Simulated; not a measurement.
# YbCo2Ge2, PBE: a self-consistent calculation at fixed positions

Program: an electronic-structure code (development build), plane waves with its own PAW datasets. The cell is a known structure type with other elements put in, at an estimated volume. It was generated, and needn't be a real material.

## Input

Lengths are in Å, energies in eV and positions fractional. Keys for the starting density, mixing and convergence are left out.

```yaml
crystal:
  lattice:
    - [0.0, 4.02173833, 0.0]
    - [4.02173833, 0.0, 0.0]
    - [2.01086917, 2.01086917, -4.89172457]
  atoms:
    - { symbol: Yb, position: [0.0, 0.0, 0.0] }
    - { symbol: Co, position: [0.75, 0.25, 0.5] }
    - { symbol: Co, position: [0.25, 0.75, 0.5] }
    - { symbol: Ge, position: [0.375, 0.375, 0.25] }
    - { symbol: Ge, position: [0.625, 0.625, 0.75] }
kpoints:
  mp_grid: { grid: [5, 5, 4], shift: [0.5, 0.5, 0.5] }
magnetization:
  spin_polarized: true
scf:
  occupations: { method: cold, width: 0.0791 }
hamiltonian:
  pseudopotentials: { kind: paw }
  xc: pbe
basis:
  ecutwfc: 420
```

## Result

- Free energy: -32639.7485 eV per cell, -6527.9497 eV per atom (its zero depends on the PAW datasets)
- Energy extrapolated to zero smearing: -32639.7496 eV per cell
- Valence electrons: 86
- k-points at the start of the run: 30
- Spin: collinear, with every site's spin moment under 0.01 μB

Electrons near each atom are the smooth valence density's integral over a sphere (radii in Å: Yb 1.40, Co 1.39, Ge 1.40). The spheres may overlap, only waves up to 11 Å⁻¹ are summed, and the values aren't ionic charges.

| Atom | Electrons |
|---|---|
| Yb 1 | 22.12 |
| Co 2 | 16.79 |
| Co 3 | 16.79 |
| Ge 4 | 13.35 |
| Ge 5 | 13.35 |

Long-wave Fourier components of the smooth valence density, as its integral over the cell times exp(-iG·r), in electrons:

| h k l | d, Å | Re | Im |
|---|---|---|---|
| 0 0 1 | 4.892 | -9.82 | 0.00 |
| 0 1 0 | 3.720 | 3.11 | 0.00 |
| 1 0 0 | 3.720 | 3.11 | 0.00 |
| 0 1 1 | 3.720 | 3.11 | 0.00 |
| 1 0 1 | 3.720 | 3.11 | 0.00 |
| 1 -1 0 | 2.844 | 10.1 | 0.00 |
| 1 1 1 | 2.844 | 10.1 | 0.00 |
| 0 1 -1 | 2.533 | 27.0 | 0.00 |
| 1 0 -1 | 2.533 | 27.0 | 0.00 |
| 0 1 2 | 2.533 | 27.0 | 0.00 |
| 1 0 2 | 2.533 | 27.0 | 0.00 |
| 1 1 0 | 2.458 | 36.7 | 0.00 |
| 1 -1 1 | 2.458 | 36.7 | 0.00 |
| 1 -1 -1 | 2.458 | 36.7 | 0.00 |

This state isn't known to be the ground state.
